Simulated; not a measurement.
# Se2MoAg, a composed functional: a self-consistent calculation at fixed positions

Program: an electronic-structure code (development build), plane waves with its own PAW datasets. The cell is a known structure type with other elements put in, at an estimated volume. It was generated, and needn't be a real material.

## Input

Lengths are in Å, energies in eV and positions fractional. Keys for the starting density, mixing and convergence are left out.

```yaml
crystal:
  lattice:
    - [3.699756, 0.0, 0.0]
    - [-1.849878, 3.204083, 0.0]
    - [-1.849878, 1.068028, 7.090109]
  atoms:
    - { symbol: Se, position: [0.14, 0.86, 0.42] }
    - { symbol: Mo, position: [0.73, 0.27, 0.19], spin: 2.0 }
    - { symbol: Ag, position: [0.27, 0.73, 0.81] }
    - { symbol: Se, position: [0.0, 0.0, 0.0] }
kpoints:
  mp_grid: { grid: [3, 3, 2], shift: [0, 0, 0] }
magnetization:
  spin_polarized: true
scf:
  occupations: { method: fermi_dirac }
hamiltonian:
  pseudopotentials: { kind: paw }
  xc:
    exchange: hjs_pbesol
    correlation: pbesol
    exx: { coeff: 0.242, omega: 0.191 }
basis:
  ecutwfc: 420
```

## Result

The hybrid ran on the mesh above. Its free energy and density were then corrected to a 6×6×3 mesh, by adding the change that a PBEsol run showed between the two meshes.

- Free energy: -23333.7341 eV per cell, -5833.4335 eV per atom (its zero depends on the PAW datasets)
- Valence electrons: 65
- Spin: collinear
- Total spin moment of the cell: about 0.6 μB

Electrons near each atom are the smooth valence density's integral over a sphere (radii in Å: Se 1.40, Mo 1.40, Ag 1.40). The spheres may overlap, only waves up to 11 Å⁻¹ are summed, and the values aren't ionic charges. The spin moments are the program's own, from other spheres that don't overlap.

| Atom | Electrons | Spin moment, μB |
|---|---|---|
| Se 1 | 15.02 | 0.00 |
| Mo 2 | 12.58 | 0.42 |
| Ag 3 | 18.14 | 0.01 |
| Se 4 | 15.52 | 0.00 |

Long-wave Fourier components of the smooth valence density, as its integral over the cell times exp(-iG·r), in electrons:

| h k l | d, Å | Re | Im |
|---|---|---|---|
| 0 0 1 | 7.090 | 12.8 | -2.38 |
| 0 0 2 | 3.545 | 1.66 | 13.6 |
| 0 1 0 | 3.168 | 15.8 | 13.6 |
| 1 0 0 | 3.168 | 15.8 | -13.6 |
| 1 -1 -1 | 3.168 | 15.8 | 13.6 |
| 0 1 1 | 3.068 | -11.1 | -9.56 |
| 1 0 -1 | 3.068 | -11.1 | 9.57 |
| 1 -1 0 | 3.068 | -11.1 | -9.55 |
| 0 1 -1 | 2.744 | 17.2 | -1.42 |
| 1 0 1 | 2.744 | 17.2 | 1.40 |
| 1 -1 -2 | 2.744 | 17.1 | -1.43 |
| 0 1 2 | 2.559 | -3.58 | 5.30 |
| 1 0 -2 | 2.559 | -3.60 | -5.29 |
| 1 -1 1 | 2.559 | -3.58 | 5.31 |

This state isn't known to be the ground state.
